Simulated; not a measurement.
# BeK4As2, r2SCAN with spin-orbit coupling: a self-consistent calculation at fixed positions

Program: an electronic-structure code (development build), plane waves with its own PAW datasets. The cell is strained, with displaced atoms. It was generated, and needn't be a real material.

## Input

Lengths are in Å, energies in eV and positions fractional. Keys for the starting density, mixing and convergence are left out.

```yaml
crystal:
  lattice:
    - [2.864802, 4.927294, 0.033571]
    - [-2.792857, 4.885757, 0.017377]
    - [0.000535, -3.226483, 8.518194]
  atoms:
    - { symbol: Be, position: [0.984933, 0.986755, 0.989689] }
    - { symbol: K, position: [0.388132, 0.393899, 0.124006] }
    - { symbol: K, position: [0.612755, 0.63331, 0.869298] }
    - { symbol: As, position: [0.085951, 0.04996, 0.219816] }
    - { symbol: As, position: [0.923536, 0.910402, 0.765018] }
    - { symbol: K, position: [0.179663, 0.198662, 0.616192] }
    - { symbol: K, position: [0.795038, 0.823035, 0.39744] }
kpoints:
  mp_grid: { grid: [4, 4, 2], shift: [0.0, 0.5, 0.0] }
magnetization:
  noncollinear: true
  spin_orbit: true
scf:
  occupations: { method: fermi_dirac }
hamiltonian:
  pseudopotentials: { kind: paw_fr }
  xc: r2scan
basis:
  ecutwfc: 500
```

## Result

- Free energy: -15987.9261 eV per cell, -2283.9894 eV per atom (its zero depends on the PAW datasets)
- Energy extrapolated to zero smearing: -15987.9260 eV per cell
- Valence electrons: 68
- k-points at the start of the run: 16
- Spin: spinor wavefunctions, with every site's spin moment under 0.01 μB

Electrons near each atom are the smooth valence density's integral over a sphere (radii in Å: Be 1.31, K 1.40, As 1.40). The spheres may overlap, only waves up to 11 Å⁻¹ are summed, and the values aren't ionic charges.

| Atom | Electrons |
|---|---|
| Be 1 | 2.48 |
| K 2 | 7.85 |
| K 3 | 7.84 |
| As 4 | 14.18 |
| As 5 | 14.25 |
| K 6 | 7.83 |
| K 7 | 7.84 |

Long-wave Fourier components of the smooth valence density, as its integral over the cell times exp(-iG·r), in electrons:

| h k l | d, Å | Re | Im |
|---|---|---|---|
| 0 0 1 | 8.535 | 4.60 | 1.05 |
| 1 0 0 | 4.852 | 18.3 | -0.13 |
| 1 1 -1 | 4.809 | 17.3 | 2.25 |
| 0 1 0 | 4.785 | 19.7 | 3.52 |
| 1 1 0 | 4.597 | 7.61 | 1.37 |
| 1 0 -1 | 4.587 | 4.16 | -2.55 |
| 0 1 -1 | 4.551 | 3.01 | 1.40 |
| 0 0 2 | 4.267 | -20.7 | -2.38 |
| 1 0 1 | 3.926 | -16.0 | -0.09 |
| 0 1 1 | 3.876 | -14.6 | -0.65 |
| 1 1 -2 | 3.874 | -12.6 | 2.21 |
| 1 1 1 | 3.561 | 5.32 | -3.08 |
| 1 0 -2 | 3.535 | 4.07 | 3.41 |
| 0 1 -2 | 3.529 | 3.27 | -1.35 |

This state isn't known to be the ground state.
